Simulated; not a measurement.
# Zr4Mo8, PBE: a self-consistent calculation at fixed positions

Program: an electronic-structure code (development build), plane waves with its own PAW datasets. The cell is a slab in vacuum. It was generated, and needn't be a real material.

## Input

Lengths are in Å, energies in eV and positions fractional. Keys for the starting density, mixing and convergence are left out.

```yaml
crystal:
  lattice:
    - [5.350379, 0.0, 0.0]
    - [0.095016, -7.915458, 0.0]
    - [0.0, 0.0, 17.604867]
  atoms:
    - { symbol: Zr, position: [0.63757, 0.628677, 0.117059] }
    - { symbol: Zr, position: [0.141412, 0.12848, 0.267659] }
    - { symbol: Zr, position: [0.134318, 0.88185, 0.114142] }
    - { symbol: Zr, position: [0.650719, 0.375664, 0.266701] }
    - { symbol: Mo, position: [0.878508, 0.243491, 0.115175] }
    - { symbol: Mo, position: [0.395559, 0.755041, 0.265943] }
    - { symbol: Mo, position: [0.623023, 0.009559, 0.041568] }
    - { symbol: Mo, position: [0.143637, 0.505803, 0.188787] }
    - { symbol: Mo, position: [0.392063, 0.257401, 0.114572] }
    - { symbol: Mo, position: [0.894299, 0.756989, 0.267148] }
    - { symbol: Mo, position: [0.134198, 0.497943, 0.039821] }
    - { symbol: Mo, position: [0.647378, 0.001708, 0.192155] }
kpoints:
  mp_grid: { grid: [4, 3, 1], shift: [0.5, 0.5, 0.0] }
magnetization:
  spin_polarized: false
scf:
  occupations: { method: fermi_dirac }
  lower_state_search: "off"
hamiltonian:
  pseudopotentials: { kind: paw }
  xc: pbe
basis:
  ecutwfc: 420
```

## Result

- Free energy: -56370.3561 eV per cell, -4697.5297 eV per atom (its zero depends on the PAW datasets)
- Energy extrapolated to zero smearing: -56370.0428 eV per cell
- Valence electrons: 160
- k-points at the start of the run: 6
- Spin: not polarised

Electrons near each atom are the smooth valence density's integral over a sphere (radii in Å: Zr 1.40, Mo 1.40). The spheres may overlap, only waves up to 11 Å⁻¹ are summed, and the values aren't ionic charges.

| Atom | Electrons |
|---|---|
| Zr 1 | 9.85 |
| Zr 2 | 9.86 |
| Zr 3 | 9.85 |
| Zr 4 | 9.87 |
| Mo 5 | 12.71 |
| Mo 6 | 12.57 |
| Mo 7 | 12.57 |
| Mo 8 | 12.62 |
| Mo 9 | 12.74 |
| Mo 10 | 12.58 |
| Mo 11 | 12.51 |
| Mo 12 | 12.67 |

Long-wave Fourier components of the smooth valence density, as its integral over the cell times exp(-iG·r), in electrons:

| h k l | d, Å | Re | Im |
|---|---|---|---|
| 0 0 1 | 17.605 | 69.4 | -117 |
| 0 0 2 | 8.802 | -37.3 | -68.0 |
| 0 1 0 | 7.915 | 1.18 | -0.81 |
| 0 1 1 | 7.219 | 3.39 | -11.0 |
| 0 1 -1 | 7.219 | -3.45 | -8.64 |
| 0 1 2 | 5.886 | -13.1 | -12.0 |
| 0 1 -2 | 5.886 | 11.3 | -12.0 |
| 0 0 3 | 5.868 | -15.8 | -0.79 |
| 1 0 0 | 5.350 | -0.50 | 0.89 |
| 1 0 1 | 5.119 | 0.46 | -0.06 |
| 1 0 -1 | 5.119 | -2.01 | -0.29 |
| 0 1 3 | 4.714 | -16.8 | 7.51 |
| 0 1 -3 | 4.714 | 17.6 | 6.49 |
| 1 0 2 | 4.572 | -0.11 | -0.62 |

This state isn't known to be the ground state.
